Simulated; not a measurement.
# WSr2O6Co, PBE +U: a self-consistent calculation at fixed positions

Program: an electronic-structure code (development build), plane waves with its own PAW datasets. The cell is strained, with displaced atoms. It was generated, and needn't be a real material.

## Input

Lengths are in Å, energies in eV and positions fractional. Keys for the starting density, mixing and convergence are left out.

```yaml
crystal:
  lattice:
    - [0.002868, 3.937182, 3.943949]
    - [3.937505, -0.000736, 3.947552]
    - [3.936326, 3.939607, 0.000443]
  atoms:
    - { symbol: W, position: [0.007776, 0.998595, 0.995137] }
    - { symbol: Sr, position: [0.254443, 0.250281, 0.2508] }
    - { symbol: Sr, position: [0.753561, 0.742153, 0.758755] }
    - { symbol: O, position: [0.756333, 0.250299, 0.246791] }
    - { symbol: O, position: [0.249892, 0.750008, 0.254216] }
    - { symbol: O, position: [0.249233, 0.752771, 0.749564] }
    - { symbol: O, position: [0.744316, 0.252723, 0.743601] }
    - { symbol: O, position: [0.243867, 0.253577, 0.7584] }
    - { symbol: O, position: [0.74828, 0.755469, 0.249448] }
    - { symbol: Co, position: [0.48996, 0.506319, 0.502617] }
kpoints:
  mp_grid: { grid: [4, 4, 4], shift: [0.5, 0.5, 0.5] }
magnetization:
  spin_polarized: true
scf:
  occupations: { method: fermi_dirac }
hamiltonian:
  pseudopotentials: { kind: paw }
  xc: pbe
  hubbard:
    projectors: all-electron-ortho-atomic
    sites:
      - { species: Co, l: d, u_eff: 3.15 }
      - { species: O, l: p, u_eff: 2.79 }
basis:
  ecutwfc: 420
```

## Result

- Free energy: -26004.6301 eV per cell, -2600.4630 eV per atom (its zero depends on the PAW datasets)
- Energy extrapolated to zero smearing: -26004.6291 eV per cell
- Valence electrons: 87
- k-points at the start of the run: 32
- Spin: collinear
- Total spin moment of the cell: about 3.0 μB

Electrons near each atom are the smooth valence density's integral over a sphere (radii in Å: W 1.40, Sr 1.40, O 0.95, Co 1.39). The spheres may overlap, only waves up to 11 Å⁻¹ are summed, and the values aren't ionic charges. The spin moments are the program's own, from other spheres that don't overlap.

| Atom | Electrons | Spin moment, μB |
|---|---|---|
| W 1 | 13.04 | 0.01 |
| Sr 2 | 8.02 | 0.00 |
| Sr 3 | 8.02 | 0.00 |
| O 4 | 5.76 | 0.04 |
| O 5 | 5.78 | 0.04 |
| O 6 | 5.80 | 0.04 |
| O 7 | 5.75 | 0.04 |
| O 8 | 5.79 | 0.04 |
| O 9 | 5.76 | 0.04 |
| Co 10 | 17.24 | 2.54 |

Long-wave Fourier components of the smooth valence density, as its integral over the cell times exp(-iG·r), in electrons:

| h k l | d, Å | Re | Im |
|---|---|---|---|
| 0 1 0 | 4.551 | -4.85 | 0.62 |
| 1 1 1 | 4.550 | -5.13 | -0.19 |
| 0 0 1 | 4.550 | -4.18 | 0.49 |
| 1 0 0 | 4.546 | -4.37 | -1.33 |
| 1 1 0 | 3.946 | 21.1 | -0.16 |
| 1 0 1 | 3.939 | 21.2 | 0.84 |
| 0 1 1 | 3.936 | 21.1 | -0.94 |
| 0 1 -1 | 2.789 | 18.3 | 0.02 |
| 1 2 1 | 2.788 | 18.3 | 0.32 |
| 2 1 1 | 2.786 | 18.2 | -0.58 |
| 1 0 -1 | 2.785 | 18.2 | 0.40 |
| 1 1 2 | 2.785 | 18.2 | -1.12 |
| 1 -1 0 | 2.783 | 18.2 | 0.74 |
| 1 2 0 | 2.379 | -5.59 | 0.04 |

This state isn't known to be the ground state.
